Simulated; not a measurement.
# SmAu2Si2, r2SCAN: a self-consistent calculation at fixed positions

Program: an electronic-structure code (development build), plane waves with its own PAW datasets. The cell is a known structure type with other elements put in, then strained and with its atoms displaced. It was generated, and needn't be a real material.

## Input

Lengths are in Å, energies in eV and positions fractional. Keys for the starting density, mixing and convergence are left out.

```yaml
crystal:
  lattice:
    - [-0.042117, 4.312464, 0.001146]
    - [4.313958, -0.042117, 0.00992]
    - [2.124025, 2.133799, -5.19314]
  atoms:
    - { symbol: Sm, position: [0.993795, 0.002264, 0.993996] }
    - { symbol: Au, position: [0.746622, 0.252491, 0.512303] }
    - { symbol: Au, position: [0.24947, 0.752361, 0.483822] }
    - { symbol: Si, position: [0.341218, 0.335148, 0.334135] }
    - { symbol: Si, position: [0.667698, 0.66235, 0.677399] }
kpoints:
  mp_grid: { grid: [5, 5, 4], shift: [0.0, 0.0, 0.0] }
magnetization:
  spin_polarized: false
scf:
  occupations: { method: fermi_dirac }
  lower_state_search: standard
hamiltonian:
  pseudopotentials: { kind: paw }
  xc: r2scan
basis:
  ecutwfc: 500
```

## Result

- Free energy: -35858.7963 eV per cell, -7171.7593 eV per atom (its zero depends on the PAW datasets)
- Energy extrapolated to zero smearing: -35858.7145 eV per cell
- Valence electrons: 62
- k-points at the start of the run: 51
- Spin: not polarised

Electrons near each atom are the smooth valence density's integral over a sphere (radii in Å: Sm 1.40, Au 1.40, Si 1.40). The spheres may overlap, only waves up to 11 Å⁻¹ are summed, and the values aren't ionic charges.

| Atom | Electrons |
|---|---|
| Sm 1 | 13.64 |
| Au 2 | 18.43 |
| Au 3 | 18.43 |
| Si 4 | 4.03 |
| Si 5 | 3.92 |

Long-wave Fourier components of the smooth valence density, as its integral over the cell times exp(-iG·r), in electrons:

| h k l | d, Å | Re | Im |
|---|---|---|---|
| 0 0 1 | 5.199 | -21.7 | 0.18 |
| 0 1 0 | 3.991 | 8.83 | -0.17 |
| 1 0 0 | 3.984 | 8.54 | 0.48 |
| 1 0 1 | 3.982 | 6.52 | 0.92 |
| 0 1 1 | 3.978 | 11.4 | 0.31 |
| 1 -1 0 | 3.080 | -12.8 | -0.29 |
| 1 1 1 | 3.020 | -12.7 | 0.19 |
| 0 1 -1 | 2.708 | 7.37 | -0.28 |
| 1 0 -1 | 2.702 | 11.3 | 0.02 |
| 1 0 2 | 2.700 | 12.7 | 0.87 |
| 0 1 2 | 2.696 | 5.40 | 0.34 |
| 1 -1 1 | 2.653 | 27.6 | 1.58 |
| 1 -1 -1 | 2.646 | 27.5 | 0.44 |
| 1 1 0 | 2.616 | 27.3 | 0.15 |

This state isn't known to be the ground state.
